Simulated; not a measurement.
# Cs2La2Zn2Te6, a composed functional: a self-consistent calculation at fixed positions

Program: an electronic-structure code (development build), plane waves with its own PAW datasets. The cell is a slab in vacuum. It was generated, and needn't be a real material.

## Input

Lengths are in Å, energies in eV and positions fractional. Keys for the starting density, mixing and convergence are left out.

```yaml
crystal:
  lattice:
    - [14.421937, 0.0, 0.0]
    - [0.595966, -4.34396, 0.0]
    - [0.0, 0.0, 18.538836]
  atoms:
    - { symbol: Cs, position: [0.486067, 0.990847, 0.271429] }
    - { symbol: Cs, position: [0.82027, 0.331873, 0.068202] }
    - { symbol: La, position: [0.162132, 0.131089, 0.166349] }
    - { symbol: La, position: [0.827236, 0.21176, 0.347589] }
    - { symbol: Zn, position: [0.355686, 0.456381, 0.098353] }
    - { symbol: Zn, position: [0.96098, 0.720553, 0.215041] }
    - { symbol: Te, position: [0.261193, 0.491858, 0.253838] }
    - { symbol: Te, position: [0.777999, 0.838422, 0.23095] }
    - { symbol: Te, position: [0.048149, 0.615991, 0.08437] }
    - { symbol: Te, position: [0.528031, 0.474843, 0.102327] }
    - { symbol: Te, position: [0.27311, 0.077701, 0.022234] }
    - { symbol: Te, position: [0.038265, 0.27352, 0.271519] }
kpoints:
  mp_grid: { grid: [2, 4, 1], shift: [0.0, 0.0, 0.0] }
magnetization:
  spin_polarized: false
scf:
  occupations: { method: fermi_dirac }
  lower_state_search: "off"
hamiltonian:
  pseudopotentials: { kind: paw }
  xc: { exchange: { slater: 0.59, rpbe: 0.41 }, correlation: pbesol }
basis:
  ecutwfc: 420
```

## Result

- Free energy: -71091.2430 eV per cell, -5924.2702 eV per atom (its zero depends on the PAW datasets)
- Energy extrapolated to zero smearing: -71091.1284 eV per cell
- Valence electrons: 160
- k-points at the start of the run: 6
- Spin: not polarised

Electrons near each atom are the smooth valence density's integral over a sphere (radii in Å: Cs 1.40, La 1.40, Zn 1.40, Te 1.40). The spheres may overlap, only waves up to 11 Å⁻¹ are summed, and the values aren't ionic charges.

| Atom | Electrons |
|---|---|
| Cs 1 | 6.67 |
| Cs 2 | 6.67 |
| La 3 | 8.44 |
| La 4 | 8.18 |
| Zn 5 | 11.15 |
| Zn 6 | 11.37 |
| Te 7 | 14.21 |
| Te 8 | 14.21 |
| Te 9 | 14.17 |
| Te 10 | 14.05 |
| Te 11 | 14.08 |
| Te 12 | 14.33 |

Long-wave Fourier components of the smooth valence density, as the integral over the cell of the density times exp(-iG·r), in electrons:

| h k l | d, Å | Re | Im |
|---|---|---|---|
| 0 0 1 | 18.539 | 59.6 | -115 |
| 1 0 0 | 14.288 | 23.6 | -20.8 |
| 1 0 1 | 11.317 | -9.73 | -46.7 |
| 1 0 -1 | 11.317 | 4.53 | -0.56 |
| 0 0 2 | 9.269 | -35.3 | -49.5 |
| 1 0 2 | 7.776 | -37.7 | -7.96 |
| 1 0 -2 | 7.776 | -4.90 | -13.6 |
| 2 0 0 | 7.144 | -2.68 | 13.2 |
| 2 0 1 | 6.666 | 8.23 | -1.56 |
| 2 0 -1 | 6.666 | -7.07 | 3.68 |
| 0 0 3 | 6.180 | 3.58 | 2.91 |
| 1 0 3 | 5.672 | -5.39 | 14.2 |
| 1 0 -3 | 5.672 | 5.86 | -23.1 |
| 2 0 2 | 5.659 | -8.10 | -10.6 |

This state isn't known to be the ground state.
